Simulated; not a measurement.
# CuZr2B3, r2SCAN: a self-consistent calculation at fixed positions

Program: an electronic-structure code (development build), plane waves with its own PAW datasets. The cell is a known structure type with other elements put in, at an estimated volume. It was generated, and needn't be a real material.

## Input

Lengths are in Å, energies in eV and positions fractional. Keys for the starting density, mixing and convergence are left out.

```yaml
crystal:
  lattice:
    - [3.078403, 0.0, 0.0]
    - [0.0, 3.078403, 0.0]
    - [0.0, 0.0, 6.794533]
  atoms:
    - { symbol: Cu, position: [0.0, 0.0, 0.0] }
    - { symbol: Zr, position: [0.0, 0.5, 0.7365] }
    - { symbol: Zr, position: [0.5, 0.0, 0.2635] }
    - { symbol: B, position: [0.5, 0.5, 0.0] }
    - { symbol: B, position: [0.0, 0.5, 0.3835] }
    - { symbol: B, position: [0.5, 0.0, 0.6165] }
kpoints:
  mp_grid: { grid: [6, 6, 3], shift: [0.0, 0.0, 0.5] }
magnetization:
  spin_polarized: false
scf:
  occupations: { method: fermi_dirac, width: 0.016 }
  lower_state_search: "off"
hamiltonian:
  pseudopotentials: { kind: paw }
  xc: r2scan
basis:
  ecutwfc: 500
```

## Result

- Free energy: -15484.1278 eV per cell, -2580.6880 eV per atom (its zero depends on the PAW datasets)
- Energy extrapolated to zero smearing: -15484.1256 eV per cell
- Valence electrons: 52
- k-points at the start of the run: 20
- Spin: not polarised

Electrons near each atom are the smooth valence density's integral over a sphere (radii in Å: Cu 1.40, Zr 1.40, B 1.15). The spheres may overlap, only waves up to 11 Å⁻¹ are summed, and the values aren't ionic charges.

| Atom | Electrons |
|---|---|
| Cu 1 | 19.58 |
| Zr 2 | 10.85 |
| Zr 3 | 10.85 |
| B 4 | 3.07 |
| B 5 | 2.84 |
| B 6 | 2.84 |

Long-wave Fourier components of the smooth valence density, as its integral over the cell times exp(-iG·r), in electrons:

| h k l | d, Å | Re | Im |
|---|---|---|---|
| 0 0 1 | 6.795 | 14.9 | 0.00 |
| 0 0 2 | 3.397 | 3.66 | 0.00 |
| 0 1 0 | 3.078 | 13.2 | 0.00 |
| 1 0 0 | 3.078 | 13.2 | 0.00 |
| 0 1 1 | 2.804 | 12.7 | -9.31 |
| 0 1 -1 | 2.804 | 12.7 | 9.31 |
| 1 0 1 | 2.804 | 12.7 | 9.31 |
| 1 0 -1 | 2.804 | 12.7 | -9.31 |
| 0 1 2 | 2.281 | 11.7 | -0.17 |
| 0 1 -2 | 2.281 | 11.7 | 0.17 |
| 1 0 2 | 2.281 | 11.7 | 0.17 |
| 1 0 -2 | 2.281 | 11.7 | -0.17 |
| 0 0 3 | 2.265 | 16.2 | 0.00 |
| 1 1 0 | 2.177 | 4.13 | 0.00 |

This state isn't known to be the ground state.
